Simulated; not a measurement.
# TbO4BrBi2, a composed functional +U: a self-consistent calculation at fixed positions

Program: an electronic-structure code (development build), plane waves with its own PAW datasets. The cell is strained, with displaced atoms. It was generated, and needn't be a real material.

## Input

Lengths are in Å, energies in eV and positions fractional. Keys for the starting density, mixing and convergence are left out.

```yaml
crystal:
  lattice:
    - [3.894822, -0.001872, 0.002588]
    - [-0.001872, 3.88457, 0.004153]
    - [0.006107, 0.009802, 9.111637]
  atoms:
    - { symbol: Tb, position: [0.028949, 0.070143, 0.019064] }
    - { symbol: O, position: [0.496311, 0.946237, 0.859175] }
    - { symbol: O, position: [0.026759, 0.438342, 0.848931] }
    - { symbol: O, position: [0.504181, 0.005978, 0.154177] }
    - { symbol: O, position: [0.957339, 0.508292, 0.148081] }
    - { symbol: Br, position: [0.983712, 0.978673, 0.479421] }
    - { symbol: Bi, position: [0.489825, 0.485101, 0.752747] }
    - { symbol: Bi, position: [0.558288, 0.46209, 0.265235] }
kpoints:
  mp_grid: { grid: [5, 5, 2], shift: [0.0, 0.0, 0.0] }
magnetization:
  spin_polarized: false
scf:
  occupations: { method: fermi_dirac, width: 0.0407 }
hamiltonian:
  pseudopotentials: { kind: paw }
  xc: { exchange: r2scan, correlation: pbe }
  hubbard:
    projectors: all-electron-ortho-atomic
    sites:
      - { species: Br, l: p, u_eff: 2.49 }
      - { species: O, l: p, u_eff: 6.59 }
basis:
  ecutwfc: 500
```

## Result

- Free energy: -39830.3217 eV per cell, -4978.7902 eV per atom (its zero depends on the PAW datasets)
- Energy extrapolated to zero smearing: -39830.3217 eV per cell
- Valence electrons: 80
- k-points at the start of the run: 26
- Spin: not polarised

Electrons near each atom are the smooth valence density's integral over a sphere (radii in Å: Tb 1.40, O 0.95, Br 1.40, Bi 1.40). The spheres may overlap, only waves up to 11 Å⁻¹ are summed, and the values aren't ionic charges.

| Atom | Electrons |
|---|---|
| Tb 1 | 16.92 |
| O 2 | 5.88 |
| O 3 | 5.95 |
| O 4 | 5.92 |
| O 5 | 6.01 |
| Br 6 | 6.17 |
| Bi 7 | 12.85 |
| Bi 8 | 12.99 |

Eigenvalues of the Hubbard occupation matrices (for one spin):

- O 2 2p: 0.79 0.89 0.92
- O 3 2p: 0.80 0.88 0.92
- O 4 2p: 0.81 0.88 0.90
- O 5 2p: 0.81 0.88 0.90
- Br 6 4p: 0.92 0.94 0.95

Long-wave Fourier components of the smooth valence density, as its integral over the cell times exp(-iG·r), in electrons:

| h k l | d, Å | Re | Im |
|---|---|---|---|
| 0 0 1 | 9.112 | 24.0 | -3.09 |
| 0 0 2 | 4.556 | -8.72 | 0.42 |
| 1 0 0 | 3.895 | -1.46 | 1.35 |
| 0 1 0 | 3.885 | -2.46 | -8.58 |
| 1 0 1 | 3.583 | 15.0 | -4.94 |
| 1 0 -1 | 3.580 | 4.01 | -0.51 |
| 0 1 1 | 3.576 | 7.41 | -8.14 |
| 0 1 -1 | 3.571 | 10.4 | -3.37 |
| 0 0 3 | 3.037 | -7.43 | -4.77 |
| 1 0 2 | 2.962 | 29.5 | -7.74 |
| 0 1 2 | 2.959 | 27.3 | -4.65 |
| 1 0 -2 | 2.958 | 27.1 | -0.28 |
| 0 1 -2 | 2.953 | 28.7 | 1.51 |
| 1 -1 0 | 2.752 | 9.40 | 0.68 |

This state isn't known to be the ground state.
